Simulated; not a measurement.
# Ni2SnMn, r2SCAN: a self-consistent calculation at fixed positions

Program: an electronic-structure code (development build), plane waves with its own PAW datasets. The cell is strained, with displaced atoms. It was generated, and needn't be a real material.

## Input

Lengths are in Å, energies in eV and positions fractional. Keys for the starting density, mixing and convergence are left out.

```yaml
crystal:
  lattice:
    - [0.001126, 3.089054, 3.074781]
    - [3.079609, 0.004077, 3.07183]
    - [3.074929, 3.081423, 0.008757]
  atoms:
    - { symbol: Ni, position: [0.246902, 0.264623, 0.240218] }
    - { symbol: Ni, position: [0.66866, 0.774121, 0.78998] }
    - { symbol: Sn, position: [0.525711, 0.601348, 0.504003] }
    - { symbol: Mn, position: [0.942059, 0.057081, 0.975236] }
kpoints:
  mp_grid: { grid: [5, 5, 5], shift: [0.5, 0.5, 0.5] }
magnetization:
  spin_polarized: false
scf:
  occupations: { method: fermi_dirac }
  lower_state_search: "off"
hamiltonian:
  pseudopotentials: { kind: paw }
  xc: r2scan
basis:
  ecutwfc: 500
```

## Result

- Free energy: -21630.2318 eV per cell, -5407.5579 eV per atom (its zero depends on the PAW datasets)
- Energy extrapolated to zero smearing: -21630.0974 eV per cell
- Valence electrons: 65
- k-points at the start of the run: 63
- Spin: not polarised

Electrons near each atom are the smooth valence density's integral over a sphere (radii in Å: Ni 1.38, Sn 1.40, Mn 1.40). The spheres may overlap, only waves up to 11 Å⁻¹ are summed, and the values aren't ionic charges.

| Atom | Electrons |
|---|---|
| Ni 1 | 17.78 |
| Ni 2 | 17.92 |
| Sn 3 | 12.69 |
| Mn 4 | 14.43 |

Long-wave Fourier components of the smooth valence density, as its integral over the cell times exp(-iG·r), in electrons:

| h k l | d, Å | Re | Im |
|---|---|---|---|
| 1 1 1 | 3.558 | 6.75 | 8.78 |
| 1 0 0 | 3.556 | -5.42 | 3.72 |
| 0 1 0 | 3.551 | 4.11 | 1.43 |
| 0 0 1 | 3.544 | 6.54 | 1.58 |
| 1 0 1 | 3.083 | -9.82 | -0.94 |
| 0 1 1 | 3.077 | -9.63 | -1.44 |
| 1 1 0 | 3.069 | -10.4 | -9.82 |
| 2 1 1 | 2.179 | 30.5 | 5.88 |
| 1 -1 0 | 2.179 | 31.3 | 16.2 |
| 1 1 2 | 2.177 | 33.8 | -2.81 |
| 1 2 1 | 2.175 | 30.9 | -8.90 |
| 0 1 -1 | 2.171 | 33.9 | -7.85 |
| 1 0 -1 | 2.171 | 32.9 | 8.16 |
| 2 0 1 | 1.860 | 5.85 | 9.73 |

This state isn't known to be the ground state.
